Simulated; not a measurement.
# Au4Fe4Sc2O2Cl2, r2SCAN: a self-consistent calculation at fixed positions

Program: an electronic-structure code (development build), plane waves with its own PAW datasets. The cell is a stack of two films. It was generated, and needn't be a real material.

## Input

Lengths are in Å, energies in eV and positions fractional. Keys for the starting density, mixing and convergence are left out.

```yaml
crystal:
  lattice:
    - [3.254612, 0.062342, 0.013964]
    - [-0.062342, -3.450297, 0.074309]
    - [0.079961, -0.4255, 20.287806]
  atoms:
    - { symbol: Au, position: [0.718879, 0.457514, 0.030561] }
    - { symbol: Au, position: [0.78236, 0.464907, 0.159386] }
    - { symbol: Au, position: [0.683352, 0.404013, 0.303436] }
    - { symbol: Au, position: [0.73294, 0.463713, 0.419677] }
    - { symbol: Fe, position: [0.292449, 0.927466, 0.093692] }
    - { symbol: Fe, position: [0.157191, 0.953634, 0.218372] }
    - { symbol: Fe, position: [0.222719, 0.854246, 0.348954] }
    - { symbol: Fe, position: [0.176747, 0.955208, 0.516967] }
    - { symbol: Sc, position: [0.408057, 0.063376, 0.936814] }
    - { symbol: Sc, position: [0.840517, 0.530679, 0.803026] }
    - { symbol: O, position: [0.776119, 0.06424, 0.864923] }
    - { symbol: O, position: [0.365422, 0.53908, 0.871656] }
    - { symbol: Cl, position: [0.444167, 0.030388, 0.72319] }
    - { symbol: Cl, position: [0.947428, 0.570114, 0.60286] }
kpoints:
  mp_grid: { grid: [6, 5, 1], shift: [0.5, 0.0, 0.5] }
magnetization:
  spin_polarized: false
scf:
  occupations: { method: gaussian, width: 0.0239 }
  lower_state_search: "off"
hamiltonian:
  pseudopotentials: { kind: paw }
  xc: r2scan
basis:
  ecutwfc: 500
```

## Result

- Free energy: -78180.3656 eV per cell, -5584.3118 eV per atom (its zero depends on the PAW datasets)
- Energy extrapolated to zero smearing: -78180.3631 eV per cell
- Valence electrons: 188
- k-points at the start of the run: 15
- Spin: not polarised

Electrons near each atom are the smooth valence density's integral over a sphere (radii in Å: Au 1.40, Fe 1.40, Sc 1.40, O 0.95, Cl 1.28). The spheres may overlap, only waves up to 11 Å⁻¹ are summed, and the values aren't ionic charges.

| Atom | Electrons |
|---|---|
| Au 1 | 18.06 |
| Au 2 | 18.11 |
| Au 3 | 18.19 |
| Au 4 | 18.01 |
| Fe 5 | 15.63 |
| Fe 6 | 15.60 |
| Fe 7 | 15.83 |
| Fe 8 | 15.01 |
| Sc 9 | 10.02 |
| Sc 10 | 9.74 |
| O 11 | 5.79 |
| O 12 | 5.74 |
| Cl 13 | 6.25 |
| Cl 14 | 6.18 |

Long-wave Fourier components of the smooth valence density, as its integral over the cell times exp(-iG·r), in electrons:

| h k l | d, Å | Re | Im |
|---|---|---|---|
| 0 0 1 | 20.273 | 12.2 | -47.6 |
| 0 0 2 | 10.137 | 0.19 | 11.3 |
| 0 0 3 | 6.758 | -8.45 | -10.4 |
| 0 0 4 | 5.068 | -10.2 | -15.3 |
| 0 0 5 | 4.055 | -3.52 | 5.38 |
| 0 1 0 | 3.446 | -7.10 | 4.35 |
| 0 1 1 | 3.422 | -0.61 | -2.91 |
| 0 0 6 | 3.379 | 9.74 | -14.9 |
| 0 1 -1 | 3.374 | -5.98 | -12.0 |
| 0 1 2 | 3.306 | 6.40 | -9.18 |
| 1 0 0 | 3.253 | -0.10 | 7.57 |
| 0 1 -2 | 3.221 | -1.87 | 8.44 |
| 1 0 1 | 3.216 | -13.4 | 4.14 |
| 1 0 -1 | 3.207 | -14.3 | 12.0 |

This state isn't known to be the ground state.
